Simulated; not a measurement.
# CuHg2V, PBE: a self-consistent calculation at fixed positions

Program: an electronic-structure code (development build), plane waves with its own PAW datasets. The cell is disordered. It was generated, and needn't be a real material.

## Input

Lengths are in Å, energies in eV and positions fractional. Keys for the starting density, mixing and convergence are left out.

```yaml
crystal:
  lattice:
    - [3.797783, 0.520028, -0.467238]
    - [0.683028, 4.155993, 0.207079]
    - [0.397141, 0.129874, 3.691999]
  atoms:
    - { symbol: Cu, position: [0.886462, 0.774202, 0.522272], spin: 1.0 }
    - { symbol: Hg, position: [0.447735, 0.773096, 0.974706] }
    - { symbol: Hg, position: [0.014334, 0.272219, 0.110115] }
    - { symbol: V, position: [0.494134, 0.357875, 0.525403], spin: 2.0 }
kpoints:
  mp_grid: { grid: [5, 5, 5], shift: [0.0, 0.5, 0.0] }
magnetization:
  spin_polarized: true
scf:
  occupations: { method: fermi_dirac }
hamiltonian:
  pseudopotentials: { kind: paw }
  xc: pbe
basis:
  ecutwfc: 420
```

## Result

- Free energy: -37159.7822 eV per cell, -9289.9455 eV per atom (its zero depends on the PAW datasets)
- Energy extrapolated to zero smearing: -37159.7359 eV per cell
- Valence electrons: 72
- k-points at the start of the run: 63
- Spin: collinear
- Total spin moment of the cell: about 1.6 μB

Electrons near each atom are the smooth valence density's integral over a sphere (radii in Å: Cu 1.40, Hg 1.40, V 1.40). The spheres may overlap, only waves up to 11 Å⁻¹ are summed, and the values aren't ionic charges. The spin moments are the program's own, from other spheres that don't overlap.

| Atom | Electrons | Spin moment, μB |
|---|---|---|
| Cu 1 | 19.04 | 0.06 |
| Hg 2 | 19.26 | 0.03 |
| Hg 3 | 19.20 | 0.03 |
| V 4 | 12.59 | 1.28 |

Long-wave Fourier components of the smooth valence density, as its integral over the cell times exp(-iG·r), in electrons:

| h k l | d, Å | Re | Im |
|---|---|---|---|
| 0 1 0 | 4.017 | -3.71 | 8.25 |
| 1 0 0 | 3.697 | 3.12 | 4.03 |
| 0 0 1 | 3.694 | 0.29 | -3.22 |
| 1 1 0 | 3.223 | -3.33 | -6.06 |
| 0 1 1 | 2.878 | -7.16 | -4.32 |
| 1 0 -1 | 2.668 | -3.37 | -4.43 |
| 0 1 -1 | 2.583 | 12.5 | -5.96 |
| 1 0 1 | 2.561 | -5.87 | -20.8 |
| 1 1 1 | 2.492 | -4.52 | -33.1 |
| 1 -1 0 | 2.397 | 9.35 | 5.23 |
| 1 1 -1 | 2.369 | 9.70 | -34.4 |
| 1 -1 -1 | 2.100 | -22.7 | 24.2 |
| 1 2 0 | 2.027 | -8.56 | -7.09 |
| 0 2 0 | 2.009 | -26.9 | 13.4 |

This state isn't known to be the ground state.
